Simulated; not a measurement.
# Co2F4, HSE06: a self-consistent calculation at fixed positions

Program: an electronic-structure code (development build), plane waves with its own PAW datasets. The cell is strained, with displaced atoms. It was generated, and needn't be a real material.

## Input

Lengths are in Å, energies in eV and positions fractional. Keys for the starting density, mixing and convergence are left out.

```yaml
crystal:
  lattice:
    - [4.722082, -0.002366, -9.3e-05]
    - [-0.002366, 4.716167, -0.002156]
    - [-6.3e-05, -0.001461, 3.192536]
  atoms:
    - { symbol: Co, position: [0.994574, 0.99544, 0.991717] }
    - { symbol: Co, position: [0.513365, 0.493772, 0.534864] }
    - { symbol: F, position: [0.293274, 0.289602, 0.00016] }
    - { symbol: F, position: [0.187246, 0.795699, 0.516185] }
    - { symbol: F, position: [0.708194, 0.695382, 0.012799] }
    - { symbol: F, position: [0.799813, 0.185332, 0.511131] }
kpoints:
  mp_grid: { grid: [2, 2, 3], shift: [0, 0, 0] }
magnetization:
  spin_polarized: false
scf:
  occupations: { method: gaussian, width: 0.0506 }
hamiltonian:
  pseudopotentials: { kind: paw }
  xc: hse06
basis:
  ecutwfc: 420
```

## Result

The hybrid ran on the mesh above. Its free energy and density were then corrected to a 4×4×6 mesh, by adding the change that a PBE run showed between the two meshes.

- Free energy: -13478.4614 eV per cell, -2246.4102 eV per atom (its zero depends on the PAW datasets)
- Valence electrons: 62
- k-points at the start of the run: 8
- Spin: not polarised

Electrons near each atom are the smooth valence density's integral over a sphere (radii in Å: Co 1.39, F 0.96). The spheres may overlap, only waves up to 11 Å⁻¹ are summed, and the values aren't ionic charges.

| Atom | Electrons |
|---|---|
| Co 1 | 16.62 |
| Co 2 | 16.36 |
| F 3 | 6.74 |
| F 4 | 6.74 |
| F 5 | 6.75 |
| F 6 | 6.75 |

Long-wave Fourier components of the smooth valence density, as the integral over the cell of the density times exp(-iG·r), in electrons:

| h k l | d, Å | Re | Im |
|---|---|---|---|
| 1 0 0 | 4.722 | 1.08 | 1.89 |
| 0 1 0 | 4.716 | 0.60 | -0.07 |
| 1 -1 0 | 3.339 | 28.6 | -1.98 |
| 1 1 0 | 3.335 | 27.7 | 0.97 |
| 0 0 1 | 3.192 | 0.31 | 3.97 |
| 0 1 -1 | 2.645 | 16.3 | 1.93 |
| 1 0 -1 | 2.645 | 16.5 | 0.79 |
| 1 0 1 | 2.645 | 17.1 | -2.23 |
| 0 1 1 | 2.643 | 16.9 | -1.07 |
| 2 0 0 | 2.361 | 6.61 | -1.60 |
| 0 2 0 | 2.358 | 7.00 | -0.10 |
| 1 -1 1 | 2.308 | 16.7 | 2.68 |
| 1 1 -1 | 2.307 | -16.3 | -4.07 |
| 1 -1 -1 | 2.307 | 16.0 | -1.17 |

A later search on this cell and these settings reached a state 52 meV per atom lower, so the state above isn't the ground state. Spin polarisation was switched off, and a magnetic state may lie much lower.
